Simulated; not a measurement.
# CaO3, a composed functional: a self-consistent calculation at fixed positions

Program: an electronic-structure code (development build), plane waves with its own PAW datasets. The system is an isolated atom, molecule or cluster in a periodic box.

## Input

Lengths are in Å, energies in eV and positions fractional. Keys for the starting density, mixing and convergence are left out.

```yaml
crystal:
  lattice:
    - [14.037833, 0.0, 0.0]
    - [0.0, 13.019945, 0.0]
    - [0.0, 0.0, 14.359263]
  atoms:
    - { symbol: Ca, position: [0.480299362, 0.430242098, 0.46704962] }
    - { symbol: O, position: [0.530051919, 0.449265486, 0.609887492] }
    - { symbol: O, position: [0.399045079, 0.569757902, 0.443678803] }
    - { symbol: O, position: [0.600954921, 0.438348541, 0.390112508] }
kpoints:
  mp_grid: { grid: [1, 1, 1], shift: [0.0, 0.0, 0.0] }
magnetization:
  spin_polarized: false
scf:
  occupations: { method: fermi_dirac }
  lower_state_search: "off"
hamiltonian:
  pseudopotentials: { kind: paw }
  xc: { exchange: r2scan, correlation: pbe }
basis:
  ecutwfc: 500
```

## Result

- Free energy: -3514.0131 eV per cell, -878.5033 eV per atom (its zero depends on the PAW datasets)
- Energy extrapolated to zero smearing: -3513.6847 eV per cell
- Valence electrons: 28
- k-points at the start of the run: 1
- Spin: not polarised

Electrons near each atom are the smooth valence density's integral over a sphere (radii in Å: Ca 1.40, O 0.95). The spheres may overlap, only waves up to 11 Å⁻¹ are summed, and the values aren't ionic charges.

| Atom | Electrons |
|---|---|
| Ca 1 | 8.79 |
| O 2 | 5.27 |
| O 3 | 5.28 |
| O 4 | 5.33 |

Long-wave Fourier components of the smooth valence density, as its integral over the cell times exp(-iG·r), in electrons:

| h k l | d, Å | Re | Im |
|---|---|---|---|
| 0 0 1 | 14.359 | -24.0 | -3.97 |
| 1 0 0 | 14.038 | -24.8 | 0.15 |
| 0 1 0 | 13.020 | -25.2 | -5.30 |
| 1 0 1 | 10.038 | 21.5 | 3.47 |
| 1 0 -1 | 10.038 | 21.2 | -2.05 |
| 0 1 1 | 9.645 | 21.5 | 7.73 |
| 0 1 -1 | 9.645 | 21.7 | 0.88 |
| 1 1 0 | 9.546 | 25.2 | 4.94 |
| 1 -1 0 | 9.546 | 19.5 | -5.44 |
| 1 1 1 | 7.950 | -21.7 | -8.27 |
| 1 1 -1 | 7.950 | -21.4 | -1.40 |
| 1 -1 1 | 7.950 | -17.0 | 2.49 |
| 1 -1 -1 | 7.950 | -16.8 | 5.01 |
| 0 0 2 | 7.180 | 14.2 | 7.17 |

This state isn't known to be the ground state.
